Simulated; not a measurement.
# TaGe2Hg2, PBE: a self-consistent calculation at fixed positions

Program: an electronic-structure code (development build), plane waves with its own PAW datasets. The cell is a known structure type with other elements put in, at an estimated volume. It was generated, and needn't be a real material.

## Input

Lengths are in Å, energies in eV and positions fractional. Keys for the starting density, mixing and convergence are left out.

```yaml
crystal:
  lattice:
    - [0.0, 4.459754, 0.0]
    - [4.459754, 0.0, 0.0]
    - [2.229877, 2.229877, -5.687164]
  atoms:
    - { symbol: Ta, position: [0.0, 0.0, 0.0] }
    - { symbol: Ge, position: [0.391, 0.391, 0.218] }
    - { symbol: Ge, position: [0.609, 0.609, 0.782] }
    - { symbol: Hg, position: [0.75, 0.25, 0.5] }
    - { symbol: Hg, position: [0.25, 0.75, 0.5] }
kpoints:
  mp_grid: { grid: [4, 4, 3], shift: [0.5, 0.5, 0.0] }
magnetization:
  spin_polarized: false
scf:
  occupations: { method: methfessel_paxton, width: 0.0147 }
  lower_state_search: "off"
hamiltonian:
  pseudopotentials: { kind: paw }
  xc: pbe
basis:
  ecutwfc: 420
```

## Result

- Free energy: -46143.8785 eV per cell, -9228.7757 eV per atom (its zero depends on the PAW datasets)
- Energy extrapolated to zero smearing: -46143.8785 eV per cell
- Valence electrons: 81
- k-points at the start of the run: 16
- Spin: not polarised

Electrons near each atom are the smooth valence density's integral over a sphere (radii in Å: Ta 1.40, Ge 1.40, Hg 1.40). The spheres may overlap, only waves up to 11 Å⁻¹ are summed, and the values aren't ionic charges.

| Atom | Electrons |
|---|---|
| Ta 1 | 10.62 |
| Ge 2 | 12.89 |
| Ge 3 | 12.89 |
| Hg 4 | 18.64 |
| Hg 5 | 18.64 |

Long-wave Fourier components of the smooth valence density, as its integral over the cell times exp(-iG·r), in electrons:

| h k l | d, Å | Re | Im |
|---|---|---|---|
| 0 0 1 | 5.687 | -19.3 | 0.00 |
| 0 1 0 | 4.152 | -8.71 | 0.00 |
| 0 1 1 | 4.152 | -8.72 | 0.00 |
| 1 0 0 | 4.152 | -8.71 | 0.00 |
| 1 0 1 | 4.152 | -8.72 | 0.00 |
| 1 1 1 | 3.154 | 0.62 | 0.00 |
| 1 -1 0 | 3.154 | 0.58 | 0.00 |
| 0 1 2 | 2.889 | 14.9 | 0.00 |
| 0 1 -1 | 2.889 | 14.9 | 0.00 |
| 1 0 2 | 2.889 | 14.9 | 0.00 |
| 1 0 -1 | 2.889 | 14.9 | 0.00 |
| 0 0 2 | 2.844 | 12.6 | 0.00 |
| 1 1 0 | 2.758 | 32.6 | 0.00 |
| 1 1 2 | 2.758 | 32.6 | 0.00 |

This state isn't known to be the ground state.
